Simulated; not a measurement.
# CoPbO3, HSE06: a self-consistent calculation at fixed positions

Program: an electronic-structure code (development build), plane waves with its own PAW datasets. The cell is a known structure type with other elements put in, at an estimated volume. It was generated, and needn't be a real material.

## Input

Lengths are in Å, energies in eV and positions fractional. Keys for the starting density, mixing and convergence are left out.

```yaml
crystal:
  lattice:
    - [3.745148, 0.0, 0.0]
    - [0.0, 3.745148, 0.0]
    - [0.0, 0.0, 4.602824]
  atoms:
    - { symbol: Co, position: [0.0, 0.0, 0.0], spin: 3.0 }
    - { symbol: Pb, position: [0.5, 0.5, 0.5708] }
    - { symbol: O, position: [0.5, 0.0, 0.8806] }
    - { symbol: O, position: [0.0, 0.5, 0.8806] }
    - { symbol: O, position: [0.0, 0.0, 0.358] }
kpoints:
  mp_grid: { grid: [5, 5, 4], shift: [0, 0, 0] }
magnetization:
  spin_polarized: true
scf:
  occupations: { method: fermi_dirac }
hamiltonian:
  pseudopotentials: { kind: paw }
  xc: hse06
basis:
  ecutwfc: 420
```

## Result

- Free energy: -18732.2976 eV per cell, -3746.4595 eV per atom (its zero depends on the PAW datasets)
- Energy extrapolated to zero smearing: -18732.2722 eV per cell
- Valence electrons: 49
- k-points at the start of the run: 18
- Spin: collinear
- Total spin moment of the cell: about 3.1 μB

Electrons near each atom are the smooth valence density's integral over a sphere (radii in Å: Co 1.39, Pb 1.40, O 0.95). The spheres may overlap, only waves up to 11 Å⁻¹ are summed, and the values aren't ionic charges. The spin moments are the program's own, from other spheres that don't overlap.

| Atom | Electrons | Spin moment, μB |
|---|---|---|
| Co 1 | 17.77 | 2.40 |
| Pb 2 | 11.91 | -0.02 |
| O 3 | 5.69 | -0.07 |
| O 4 | 5.69 | -0.07 |
| O 5 | 5.69 | 0.44 |

Long-wave Fourier components of the smooth valence density, as the integral over the cell of the density times exp(-iG·r), in electrons:

| h k l | d, Å | Re | Im |
|---|---|---|---|
| 0 0 1 | 4.603 | 9.69 | 7.47 |
| 0 1 0 | 3.745 | 9.47 | 0.00 |
| 1 0 0 | 3.745 | 9.47 | 0.00 |
| 0 1 1 | 2.905 | 15.9 | -6.53 |
| 0 1 -1 | 2.905 | 15.9 | 6.53 |
| 1 0 1 | 2.905 | 15.9 | -6.53 |
| 1 0 -1 | 2.905 | 15.9 | 6.53 |
| 1 1 0 | 2.648 | 13.9 | 0.00 |
| 1 -1 0 | 2.648 | 13.9 | 0.00 |
| 0 0 2 | 2.301 | 13.8 | 6.45 |
| 1 1 1 | 2.295 | -1.84 | -5.41 |
| 1 1 -1 | 2.295 | -1.84 | 5.41 |
| 1 -1 1 | 2.295 | -1.84 | -5.41 |
| 1 -1 -1 | 2.295 | -1.84 | 5.41 |

This state isn't known to be the ground state. A hybrid can settle in a wrong state on a partly filled d or f shell, so these values are doubtful.
